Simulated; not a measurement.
# TaCuN2, a composed functional: a self-consistent calculation at fixed positions

Program: an electronic-structure code (development build), plane waves with its own PAW datasets. The cell is strained, with displaced atoms. It was generated, and needn't be a real material.

## Input

Lengths are in Å, energies in eV and positions fractional. Keys for the starting density, mixing and convergence are left out.

```yaml
crystal:
  lattice:
    - [3.254369, 0.050313, 0.100564]
    - [-1.583613, 2.706106, -0.023837]
    - [0.15735, -1.764238, 5.961121]
  atoms:
    - { symbol: Ta, position: [0.485871, 0.986542, 0.500052], spin: 0.0 }
    - { symbol: Cu, position: [0.997889, 0.996252, 0.001639], spin: 1.0 }
    - { symbol: "N", position: [0.134591, 0.245098, 0.374017], spin: 0.0 }
    - { symbol: "N", position: [0.872157, 0.760598, 0.638498], spin: 0.0 }
kpoints:
  mp_grid: { grid: [4, 4, 2], shift: [0, 0, 0] }
magnetization:
  spin_polarized: true
scf:
  occupations: { method: fermi_dirac }
hamiltonian:
  pseudopotentials: { kind: paw }
  xc:
    exchange: hjs_pbesol
    correlation: pbesol
    exx: { coeff: 0.199, omega: 0.159 }
basis:
  ecutwfc: 420
```

## Result

The hybrid ran on the mesh above. Its free energy and density were then corrected to a 6×7×3 mesh, by adding the change that a PBEsol run showed between the two meshes.

- Free energy: -17189.0592 eV per cell, -4297.2648 eV per atom (its zero depends on the PAW datasets)
- Valence electrons: 42
- k-points at the start of the run: 20
- Spin: collinear, with every site's spin moment under 0.01 μB

Electrons near each atom are the smooth valence density's integral over a sphere (radii in Å: Ta 1.40, Cu 1.40, N 1.02). The spheres may overlap, only waves up to 11 Å⁻¹ are summed, and the values aren't ionic charges.

| Atom | Electrons |
|---|---|
| Ta 1 | 12.02 |
| Cu 2 | 18.17 |
| N 3 | 5.20 |
| N 4 | 5.14 |

Long-wave Fourier components of the smooth valence density, as its integral over the cell times exp(-iG·r), in electrons:

| h k l | d, Å | Re | Im |
|---|---|---|---|
| 0 0 1 | 5.969 | 0.80 | 0.09 |
| 0 0 2 | 2.985 | 20.3 | -0.24 |
| 1 0 0 | 2.823 | 12.8 | -0.45 |
| 1 -1 0 | 2.705 | 13.1 | -0.18 |
| 0 1 -1 | 2.692 | 12.7 | 0.08 |
| 1 -1 1 | 2.666 | 19.0 | -0.26 |
| 1 0 -1 | 2.651 | 19.8 | 0.83 |
| 0 1 0 | 2.624 | 19.3 | 0.77 |
| 1 0 1 | 2.463 | 12.4 | 0.83 |
| 0 1 -2 | 2.313 | 11.9 | 0.64 |
| 1 -1 -1 | 2.302 | 12.0 | -0.16 |
| 1 -1 2 | 2.231 | 4.59 | -0.10 |
| 0 1 1 | 2.190 | 4.39 | 0.04 |
| 1 0 -2 | 2.156 | 4.28 | -0.17 |

This state isn't known to be the ground state.
